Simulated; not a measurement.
# C4La2B4, a composed functional: a self-consistent calculation at fixed positions

Program: an electronic-structure code (development build), plane waves with its own PAW datasets. The cell is disordered. It was generated, and needn't be a real material.

## Input

Lengths are in Å, energies in eV and positions fractional. Keys for the starting density, mixing and convergence are left out.

```yaml
crystal:
  lattice:
    - [5.152359, -0.318702, -0.07935]
    - [0.357858, 5.353591, 1.129079]
    - [1.137309, -0.288499, 4.707987]
  atoms:
    - { symbol: C, position: [0.558267, 0.924931, 0.783064] }
    - { symbol: C, position: [0.466759, 0.69472, 0.105371] }
    - { symbol: C, position: [0.554862, 0.08238, 0.086425] }
    - { symbol: C, position: [0.347899, 0.310903, 0.383055] }
    - { symbol: La, position: [0.032972, 0.865876, 0.942408] }
    - { symbol: La, position: [0.856114, 0.43707, 0.564707] }
    - { symbol: B, position: [0.123364, 0.047248, 0.387705] }
    - { symbol: B, position: [0.655444, 0.403539, 0.116517] }
    - { symbol: B, position: [0.715969, 0.020508, 0.397577] }
    - { symbol: B, position: [0.279027, 0.284062, 0.004147] }
kpoints:
  mp_grid: { grid: [4, 4, 4], shift: [0.5, 0.0, 0.0] }
magnetization:
  spin_polarized: false
scf:
  occupations: { method: fermi_dirac }
  lower_state_search: "off"
hamiltonian:
  pseudopotentials: { kind: paw }
  xc: { exchange: { slater: 0.3, rpw86: 0.7 }, correlation: lyp }
basis:
  ecutwfc: 420
```

## Result

- Free energy: -14028.1442 eV per cell, -1402.8144 eV per atom (its zero depends on the PAW datasets)
- Energy extrapolated to zero smearing: -14028.0771 eV per cell
- Valence electrons: 50
- k-points at the start of the run: 32
- Spin: not polarised

Electrons near each atom are the smooth valence density's integral over a sphere (radii in Å: C 1.06, La 1.40, B 1.15). The spheres may overlap, only waves up to 11 Å⁻¹ are summed, and the values aren't ionic charges.

| Atom | Electrons |
|---|---|
| C 1 | 3.66 |
| C 2 | 3.47 |
| C 3 | 3.70 |
| C 4 | 3.59 |
| La 5 | 8.39 |
| La 6 | 8.33 |
| B 7 | 2.72 |
| B 8 | 2.90 |
| B 9 | 2.67 |
| B 10 | 2.58 |

Long-wave Fourier components of the smooth valence density, as its integral over the cell times exp(-iG·r), in electrons:

| h k l | d, Å | Re | Im |
|---|---|---|---|
| 0 1 0 | 5.412 | 3.71 | -1.89 |
| 1 0 0 | 5.030 | 0.04 | 3.35 |
| 0 0 1 | 4.669 | 3.98 | -1.58 |
| 1 0 1 | 3.886 | -6.09 | 0.96 |
| 0 1 1 | 3.855 | 2.76 | 7.88 |
| 1 -1 0 | 3.750 | -0.75 | -4.50 |
| 1 1 0 | 3.623 | -0.79 | -0.15 |
| 1 1 1 | 3.330 | 5.79 | 2.74 |
| 0 1 -1 | 3.284 | 8.82 | 5.36 |
| 1 0 -1 | 3.092 | -0.95 | -6.38 |
| 1 -1 1 | 3.008 | 2.79 | -4.03 |
| 1 -1 -1 | 2.846 | 1.16 | 2.21 |
| 0 2 0 | 2.706 | 2.57 | 6.55 |
| 1 1 -1 | 2.548 | 1.21 | 4.58 |

This state isn't known to be the ground state.
